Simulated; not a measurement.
# Ho4C8, a composed functional: a self-consistent calculation at fixed positions

Program: an electronic-structure code (development build), plane waves with its own PAW datasets. The cell is strained, with displaced atoms. It was generated, and needn't be a real material.

## Input

Lengths are in Å, energies in eV and positions fractional. Keys for the starting density, mixing and convergence are left out.

```yaml
crystal:
  lattice:
    - [-1.835036, 5.562163, 3.042934]
    - [5.478295, -1.83521, 2.993555]
    - [1.839902, 1.840075, -3.015205]
  atoms:
    - { symbol: Ho, position: [0.983296, 0.971039, 0.961745] }
    - { symbol: Ho, position: [0.987797, 0.500028, 0.531945] }
    - { symbol: Ho, position: [0.485067, 0.005553, 0.493582] }
    - { symbol: Ho, position: [0.493017, 0.494613, 0.010955] }
    - { symbol: C, position: [0.205, 0.205338, 0.587827] }
    - { symbol: C, position: [0.210099, 0.69499, 0.086721] }
    - { symbol: C, position: [0.710634, 0.196257, 0.080531] }
    - { symbol: C, position: [0.697395, 0.699147, 0.607712] }
    - { symbol: C, position: [0.31052, 0.306291, 0.376227] }
    - { symbol: C, position: [0.300044, 0.802287, 0.899822] }
    - { symbol: C, position: [0.817742, 0.307427, 0.916258] }
    - { symbol: C, position: [0.809778, 0.807875, 0.435695] }
kpoints:
  mp_grid: { grid: [3, 3, 5], shift: [0.0, 0.5, 0.0] }
magnetization:
  spin_polarized: false
scf:
  occupations: { method: fermi_dirac }
  lower_state_search: standard
hamiltonian:
  pseudopotentials: { kind: paw }
  xc: { exchange: r2scan, correlation: pbesol }
basis:
  ecutwfc: 500
```

## Result

- Free energy: -47379.8503 eV per cell, -3948.3209 eV per atom (its zero depends on the PAW datasets)
- Energy extrapolated to zero smearing: -47379.1738 eV per cell
- Valence electrons: 116
- k-points at the start of the run: 23
- Spin: not polarised

Electrons near each atom are the smooth valence density's integral over a sphere (radii in Å: Ho 1.40, C 1.06). The spheres may overlap, only waves up to 11 Å⁻¹ are summed, and the values aren't ionic charges.

| Atom | Electrons |
|---|---|
| Ho 1 | 18.99 |
| Ho 2 | 18.99 |
| Ho 3 | 18.95 |
| Ho 4 | 19.03 |
| C 5 | 4.34 |
| C 6 | 4.61 |
| C 7 | 4.59 |
| C 8 | 4.55 |
| C 9 | 4.39 |
| C 10 | 4.63 |
| C 11 | 4.64 |
| C 12 | 4.57 |

Long-wave Fourier components of the smooth valence density, as the integral over the cell of the density times exp(-iG·r), in electrons:

| h k l | d, Å | Re | Im |
|---|---|---|---|
| 1 0 0 | 6.331 | 0.16 | 0.61 |
| 0 1 0 | 6.241 | -0.54 | 2.05 |
| 1 -1 0 | 5.201 | 0.20 | -4.08 |
| 1 1 0 | 3.944 | -0.48 | 3.62 |
| 0 0 1 | 3.940 | 0.29 | 5.66 |
| 1 0 -1 | 3.534 | 1.47 | -7.45 |
| 0 1 -1 | 3.523 | 0.68 | 0.92 |
| 2 -1 0 | 3.192 | -0.82 | 0.81 |
| 1 0 1 | 3.184 | -1.55 | 8.77 |
| 0 1 1 | 3.168 | -2.99 | 3.08 |
| 2 0 0 | 3.166 | 39.4 | 10.5 |
| 1 -2 0 | 3.157 | -0.42 | -4.53 |
| 1 -1 1 | 3.144 | 38.7 | 2.59 |
| 1 -1 -1 | 3.137 | 37.6 | 2.46 |

This state isn't known to be the ground state. Spin polarisation was switched off, and a magnetic state may lie much lower.
